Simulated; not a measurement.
# Sm2Pd4Ga4, PBE: a self-consistent calculation at fixed positions

Program: an electronic-structure code (development build), plane waves with its own PAW datasets. The cell is strained, with displaced atoms. It was generated, and needn't be a real material.

## Input

Lengths are in Å, energies in eV and positions fractional. Keys for the starting density, mixing and convergence are left out.

```yaml
crystal:
  lattice:
    - [0.006826, 8.137437, 0.063627]
    - [4.194574, 0.003413, -0.060253]
    - [2.173391, 1.996783, -5.055805]
  atoms:
    - { symbol: Sm, position: [0.017693, 0.975289, 0.016693] }
    - { symbol: Sm, position: [0.495676, 0.979421, 0.988156] }
    - { symbol: Pd, position: [0.363787, 0.275586, 0.493314] }
    - { symbol: Pd, position: [0.891902, 0.231188, 0.490857] }
    - { symbol: Pd, position: [0.121434, 0.785702, 0.494828] }
    - { symbol: Pd, position: [0.635948, 0.784286, 0.484867] }
    - { symbol: Ga, position: [0.189869, 0.394711, 0.261203] }
    - { symbol: Ga, position: [0.700448, 0.429517, 0.198616] }
    - { symbol: Ga, position: [0.298136, 0.615635, 0.788085] }
    - { symbol: Ga, position: [0.79367, 0.619174, 0.810291] }
kpoints:
  mp_grid: { grid: [3, 5, 4], shift: [0.5, 0.5, 0.5] }
magnetization:
  spin_polarized: false
scf:
  occupations: { method: fermi_dirac }
  lower_state_search: "off"
hamiltonian:
  pseudopotentials: { kind: paw }
  xc: pbe
basis:
  ecutwfc: 420
```

## Result

- Free energy: -59507.9121 eV per cell, -5950.7912 eV per atom (its zero depends on the PAW datasets)
- Energy extrapolated to zero smearing: -59507.0717 eV per cell
- Valence electrons: 156
- k-points at the start of the run: 30
- Spin: not polarised

Electrons near each atom are the smooth valence density's integral over a sphere (radii in Å: Sm 1.40, Pd 1.40, Ga 1.40). The spheres may overlap, only waves up to 11 Å⁻¹ are summed, and the values aren't ionic charges.

| Atom | Electrons |
|---|---|
| Sm 1 | 13.75 |
| Sm 2 | 13.72 |
| Pd 3 | 17.57 |
| Pd 4 | 17.50 |
| Pd 5 | 17.60 |
| Pd 6 | 17.40 |
| Ga 7 | 12.98 |
| Ga 8 | 12.77 |
| Ga 9 | 12.41 |
| Ga 10 | 12.77 |

Long-wave Fourier components of the smooth valence density, as its integral over the cell times exp(-iG·r), in electrons:

| h k l | d, Å | Re | Im |
|---|---|---|---|
| 1 0 0 | 7.587 | 3.50 | -2.65 |
| 1 0 1 | 5.142 | -3.28 | 1.73 |
| 0 0 1 | 5.040 | -26.6 | -4.37 |
| 0 1 1 | 3.912 | -14.5 | 8.54 |
| 0 1 0 | 3.832 | -6.08 | 5.79 |
| 2 0 0 | 3.793 | -12.3 | -3.89 |
| 2 0 1 | 3.752 | -10.2 | -0.74 |
| 1 1 1 | 3.680 | -1.04 | -5.24 |
| 1 -1 0 | 3.641 | 7.00 | 1.78 |
| 1 0 -1 | 3.635 | -4.25 | 7.20 |
| 1 -1 -1 | 3.304 | -5.45 | -6.10 |
| 1 1 0 | 3.236 | -1.15 | -1.52 |
| 2 1 1 | 2.923 | 6.68 | 0.89 |
| 2 -1 0 | 2.917 | 7.53 | -2.00 |

This state isn't known to be the ground state.
